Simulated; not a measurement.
# AmSb, a composed functional: a self-consistent calculation at fixed positions

Program: an electronic-structure code (development build), plane waves with its own PAW datasets. The cell matches entry 1008975 of the Crystallography Open Database, at 1.005 times its volume per atom.

## Input

Lengths are in Å, energies in eV and positions fractional. Keys for the starting density, mixing and convergence are left out.

```yaml
crystal:
  lattice:
    - [0.0, 3.125324, 3.125324]
    - [3.125324, 0.0, 3.125324]
    - [3.125324, 3.125324, 0.0]
  atoms:
    - { symbol: Am, position: [0.0, 0.0, 0.0] }
    - { symbol: Sb, position: [0.5, 0.5, 0.5] }
kpoints:
  mp_grid: { grid: [5, 5, 5], shift: [0.0, 0.0, 0.0] }
magnetization:
  spin_polarized: false
scf:
  occupations: { method: fermi_dirac }
  lower_state_search: "off"
hamiltonian:
  pseudopotentials: { kind: paw }
  xc: { exchange: slater, correlation: none }
basis:
  ecutwfc: 420
```

## Result

- Free energy: -21135.3987 eV per cell, -10567.6993 eV per atom (its zero depends on the PAW datasets)
- Energy extrapolated to zero smearing: -21135.0423 eV per cell
- Valence electrons: 32
- k-points at the start of the run: 10
- Spin: not polarised

Electrons near each atom are the smooth valence density's integral over a sphere (radii in Å: Am 1.40, Sb 1.40). The spheres may overlap, only waves up to 11 Å⁻¹ are summed, and the values aren't ionic charges.

| Atom | Electrons |
|---|---|
| Am 1 | 14.25 |
| Sb 2 | 13.25 |

Long-wave Fourier components of the smooth valence density, as the integral over the cell of the density times exp(-iG·r), in electrons:

| h k l | d, Å | Re | Im |
|---|---|---|---|
| 0 1 1 | 3.125 | 18.0 | 0.00 |
| 1 0 1 | 3.125 | 18.0 | 0.00 |
| 1 1 0 | 3.125 | 18.0 | 0.00 |
| 1 1 2 | 2.210 | 12.1 | 0.00 |
| 1 -1 0 | 2.210 | 12.1 | 0.00 |
| 0 1 -1 | 2.210 | 12.1 | 0.00 |
| 1 0 -1 | 2.210 | 12.1 | 0.00 |
| 1 2 1 | 2.210 | 12.1 | 0.00 |
| 2 1 1 | 2.210 | 12.1 | 0.00 |
| 0 2 1 | 1.885 | -1.31 | 0.00 |
| 1 2 2 | 1.885 | -1.31 | 0.00 |
| 1 -1 1 | 1.885 | -1.31 | 0.00 |
| 1 -1 -1 | 1.885 | -1.31 | 0.00 |
| 2 0 1 | 1.885 | -1.31 | 0.00 |

This state isn't known to be the ground state.
